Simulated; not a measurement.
# YRbS2, PBE: a self-consistent calculation at fixed positions

Program: an electronic-structure code (development build), plane waves with its own PAW datasets. The cell is strained, with displaced atoms. It was generated, and needn't be a real material.

## Input

Lengths are in Å, energies in eV and positions fractional. Keys for the starting density, mixing and convergence are left out.

```yaml
crystal:
  lattice:
    - [4.03737, -0.005816, 0.01501]
    - [-2.023722, 3.492233, -0.017432]
    - [-1.992126, 1.144451, 7.558306]
  atoms:
    - { symbol: "Y", position: [0.506307, 0.449098, 0.534601] }
    - { symbol: Rb, position: [0.98324, 0.986606, 0.993537] }
    - { symbol: S, position: [0.22202, 0.685716, 0.712671] }
    - { symbol: S, position: [0.715539, 0.219795, 0.334294] }
kpoints:
  mp_grid: { grid: [5, 5, 3], shift: [0.0, 0.0, 0.0] }
magnetization:
  spin_polarized: false
scf:
  occupations: { method: fermi_dirac }
  lower_state_search: "off"
hamiltonian:
  pseudopotentials: { kind: paw }
  xc: pbe
basis:
  ecutwfc: 420
```

## Result

- Free energy: -8927.1222 eV per cell, -2231.7805 eV per atom (its zero depends on the PAW datasets)
- Energy extrapolated to zero smearing: -8927.1222 eV per cell
- Valence electrons: 32
- k-points at the start of the run: 38
- Spin: not polarised

Electrons near each atom are the smooth valence density's integral over a sphere (radii in Å: Y 1.40, Rb 1.40, S 1.32). The spheres may overlap, only waves up to 11 Å⁻¹ are summed, and the values aren't ionic charges.

| Atom | Electrons |
|---|---|
| Y 1 | 8.91 |
| Rb 2 | 7.50 |
| S 3 | 5.48 |
| S 4 | 5.39 |

Long-wave Fourier components of the smooth valence density, as the integral over the cell of the density times exp(-iG·r), in electrons:

| h k l | d, Å | Re | Im |
|---|---|---|---|
| 0 0 1 | 7.569 | -5.54 | 2.89 |
| 0 0 2 | 3.784 | 6.05 | -0.74 |
| 1 -1 -1 | 3.453 | 2.30 | 0.95 |
| 0 1 0 | 3.452 | -1.53 | -1.67 |
| 1 0 0 | 3.452 | -1.26 | 0.72 |
| 1 -1 0 | 3.353 | 3.88 | -1.33 |
| 1 0 -1 | 3.333 | 4.95 | -0.66 |
| 0 1 1 | 3.330 | 4.94 | 0.35 |
| 0 1 -1 | 2.980 | 13.3 | 5.11 |
| 1 0 1 | 2.978 | 14.2 | -0.48 |
| 1 -1 -2 | 2.966 | 12.5 | 0.78 |
| 1 -1 1 | 2.784 | 0.87 | 2.57 |
| 1 0 -2 | 2.763 | 2.16 | -0.17 |
| 0 1 2 | 2.759 | 2.44 | 1.13 |

This state isn't known to be the ground state.
